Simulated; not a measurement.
# CdSm, PBE: a self-consistent calculation at fixed positions

Program: an electronic-structure code (development build), plane waves with its own PAW datasets. The cell is a known structure type with other elements put in, then strained and with its atoms displaced. It was generated, and needn't be a real material.

## Input

Lengths are in Å, energies in eV and positions fractional. Keys for the starting density, mixing and convergence are left out.

```yaml
crystal:
  lattice:
    - [3.86352, 0.000432, 0.019459]
    - [0.000432, 3.773048, -0.003068]
    - [0.019459, -0.003068, 3.805287]
  atoms:
    - { symbol: Cd, position: [0.942935, 0.976264, 0.965829] }
    - { symbol: Sm, position: [0.501985, 0.479836, 0.561295] }
kpoints:
  mp_grid: { grid: [5, 5, 5], shift: [0.5, 0.5, 0.5] }
magnetization:
  spin_polarized: false
scf:
  occupations: { method: fermi_dirac }
  lower_state_search: "off"
hamiltonian:
  pseudopotentials: { kind: paw }
  xc: pbe
basis:
  ecutwfc: 420
```

## Result

- Free energy: -16494.8823 eV per cell, -8247.4411 eV per atom (its zero depends on the PAW datasets)
- Energy extrapolated to zero smearing: -16494.4751 eV per cell
- Valence electrons: 36
- k-points at the start of the run: 63
- Spin: not polarised

Electrons near each atom are the smooth valence density's integral over a sphere (radii in Å: Cd 1.40, Sm 1.40). The spheres may overlap, only waves up to 11 Å⁻¹ are summed, and the values aren't ionic charges.

| Atom | Electrons |
|---|---|
| Cd 1 | 18.84 |
| Sm 2 | 13.70 |

Long-wave Fourier components of the smooth valence density, as its integral over the cell times exp(-iG·r), in electrons:

| h k l | d, Å | Re | Im |
|---|---|---|---|
| 1 0 0 | 3.863 | 3.93 | 5.62 |
| 0 0 1 | 3.805 | 5.35 | 7.28 |
| 0 1 0 | 3.773 | 4.84 | 0.97 |
| 1 0 1 | 2.725 | 17.7 | 3.76 |
| 1 1 0 | 2.700 | 18.6 | 6.92 |
| 1 -1 0 | 2.699 | 19.8 | 1.50 |
| 1 0 -1 | 2.697 | 19.5 | 4.61 |
| 0 1 -1 | 2.681 | 19.1 | 2.97 |
| 0 1 1 | 2.677 | 19.0 | 2.42 |
| 1 -1 1 | 2.210 | 4.05 | 7.30 |
| 1 1 1 | 2.208 | 1.79 | 8.43 |
| 1 1 -1 | 2.196 | 4.45 | 0.04 |
| 1 -1 -1 | 2.193 | 4.32 | -1.53 |
| 2 0 0 | 1.932 | 11.4 | 5.66 |

This state isn't known to be the ground state.
